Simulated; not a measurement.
# TiCo, r2SCAN: a self-consistent calculation at fixed positions

Program: an electronic-structure code (development build), plane waves with its own PAW datasets. The cell is a known structure type with other elements put in, then strained and with its atoms displaced. It was generated, and needn't be a real material.

## Input

Lengths are in Å, energies in eV and positions fractional. Keys for the starting density, mixing and convergence are left out.

```yaml
crystal:
  lattice:
    - [0.005972, 2.176108, 2.191494]
    - [2.204567, -0.005842, 2.203307]
    - [2.196537, 2.179892, 0.002188]
  atoms:
    - { symbol: Ti, position: [0.000796, 0.997656, 0.001259] }
    - { symbol: Co, position: [0.48084, 0.513051, 0.508334] }
kpoints:
  mp_grid: { grid: [7, 7, 7], shift: [0.0, 0.5, 0.5] }
magnetization:
  spin_polarized: false
scf:
  occupations: { method: fermi_dirac }
  lower_state_search: "off"
hamiltonian:
  pseudopotentials: { kind: paw }
  xc: r2scan
basis:
  ecutwfc: 500
```

## Result

- Free energy: -7634.1874 eV per cell, -3817.0937 eV per atom (its zero depends on the PAW datasets)
- Energy extrapolated to zero smearing: -7634.1696 eV per cell
- Valence electrons: 29
- k-points at the start of the run: 172
- Spin: not polarised

Electrons near each atom are the smooth valence density's integral over a sphere (radii in Å: Ti 1.40, Co 1.39). The spheres may overlap, only waves up to 11 Å⁻¹ are summed, and the values aren't ionic charges.

| Atom | Electrons |
|---|---|
| Ti 1 | 12.32 |
| Co 2 | 17.98 |

Long-wave Fourier components of the smooth valence density, as its integral over the cell times exp(-iG·r), in electrons:

| h k l | d, Å | Re | Im |
|---|---|---|---|
| 0 1 0 | 2.541 | -5.15 | 1.05 |
| 1 1 1 | 2.531 | -5.18 | 0.17 |
| 0 0 1 | 2.528 | -5.16 | 0.56 |
| 1 0 0 | 2.522 | -5.09 | -1.42 |
| 0 1 1 | 2.197 | 15.7 | -1.36 |
| 1 1 0 | 2.196 | 15.8 | 0.45 |
| 1 0 1 | 2.181 | 15.7 | 0.64 |
| 1 2 1 | 1.558 | 10.7 | -0.66 |
| 0 1 -1 | 1.551 | 10.6 | -0.15 |
| 1 -1 0 | 1.549 | 10.4 | 1.43 |
| 1 0 -1 | 1.548 | 10.5 | 1.28 |
| 1 1 2 | 1.547 | 10.6 | -0.51 |
| 2 1 1 | 1.544 | 10.5 | 0.78 |
| 1 2 0 | 1.328 | -3.74 | 0.33 |

This state isn't known to be the ground state.
